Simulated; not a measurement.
# Pt4Ge4Ti4, LDA +U: a self-consistent calculation at fixed positions

Program: an electronic-structure code (development build), plane waves with its own PAW datasets. The cell is a slab in vacuum. It was generated, and needn't be a real material.

## Input

Lengths are in Å, energies in eV and positions fractional. Keys for the starting density, mixing and convergence are left out.

```yaml
crystal:
  lattice:
    - [8.283005, 0.0, 0.0]
    - [0.00107, -6.430437, 0.0]
    - [0.0, 0.0, 19.6657957]
  atoms:
    - { symbol: Pt, position: [0.665291, 0.14539, 0.50416609] }
    - { symbol: Pt, position: [0.455339, 0.851531, 0.43553606] }
    - { symbol: Pt, position: [0.939517, 0.63038, 0.43222253] }
    - { symbol: Pt, position: [0.163775, 0.366221, 0.50681499] }
    - { symbol: Ge, position: [0.723822, 0.790277, 0.49404306] }
    - { symbol: Ge, position: [0.422061, 0.225008, 0.45166885] }
    - { symbol: Ge, position: [0.930832, 0.260722, 0.44363778] }
    - { symbol: Ge, position: [0.213698, 0.734915, 0.49734287] }
    - { symbol: Ti, position: [0.359309, 0.031115, 0.55903307], spin: 1.0 }
    - { symbol: Ti, position: [0.989069, 0.974868, 0.54759999], spin: 1.0 }
    - { symbol: Ti, position: [0.466448, 0.520171, 0.54644976], spin: 1.0 }
    - { symbol: Ti, position: [0.861975, 0.467626, 0.56777747], spin: 1.0 }
kpoints:
  mp_grid: { grid: [2, 3, 1], shift: [0.5, 0.0, 0.0] }
magnetization:
  spin_polarized: true
scf:
  occupations: { method: fermi_dirac }
hamiltonian:
  pseudopotentials: { kind: paw }
  xc: lda
  hubbard:
    projectors: all-electron-ortho-atomic
    sites: [{ species: Ti, l: d, u_eff: 1.87 }]
efield:
  axis: 3
  dipole_correction: true
  amplitude: 0.06
basis:
  ecutwfc: 420
```

## Result

- Free energy: -75630.4727 eV per cell, -6302.5394 eV per atom (its zero depends on the PAW datasets)
- Energy extrapolated to zero smearing: -75630.3063 eV per cell
- Valence electrons: 176
- k-points at the start of the run: 3
- Spin: collinear
- Total spin moment of the cell: about 8.5 μB

Electrons near each atom are the smooth valence density's integral over a sphere (radii in Å: Pt 1.40, Ge 1.40, Ti 1.40). The spheres may overlap, only waves up to 11 Å⁻¹ are summed, and the values aren't ionic charges. The spin moments are the program's own, from other spheres that don't overlap.

| Atom | Electrons | Spin moment, μB |
|---|---|---|
| Pt 1 | 17.17 | 0.02 |
| Pt 2 | 17.01 | 0.11 |
| Pt 3 | 16.97 | 0.10 |
| Pt 4 | 17.15 | 0.02 |
| Ge 5 | 13.33 | -0.01 |
| Ge 6 | 13.29 | 0.03 |
| Ge 7 | 13.11 | 0.01 |
| Ge 8 | 13.30 | -0.01 |
| Ti 9 | 10.80 | 1.30 |
| Ti 10 | 10.67 | 1.38 |
| Ti 11 | 10.65 | 1.45 |
| Ti 12 | 10.58 | 1.57 |

Long-wave Fourier components of the smooth valence density, as its integral over the cell times exp(-iG·r), in electrons:

| h k l | d, Å | Re | Im |
|---|---|---|---|
| 0 0 1 | 19.666 | -166 | -6.88 |
| 0 0 2 | 9.833 | 140 | 12.1 |
| 1 0 0 | 8.283 | 1.10 | -0.53 |
| 1 0 1 | 7.633 | 0.78 | 0.84 |
| 1 0 -1 | 7.633 | -1.98 | 0.88 |
| 0 0 3 | 6.555 | -103 | -14.5 |
| 0 1 0 | 6.430 | 0.78 | -1.48 |
| 1 0 2 | 6.335 | -3.27 | -1.77 |
| 1 0 -2 | 6.335 | 1.89 | -1.65 |
| 0 1 1 | 6.112 | 2.74 | 1.72 |
| 0 1 -1 | 6.112 | -5.04 | 2.27 |
| 0 1 2 | 5.382 | -4.44 | -2.75 |
| 0 1 -2 | 5.382 | 8.60 | -3.74 |
| 1 0 3 | 5.140 | 5.76 | 3.02 |

This state isn't known to be the ground state.
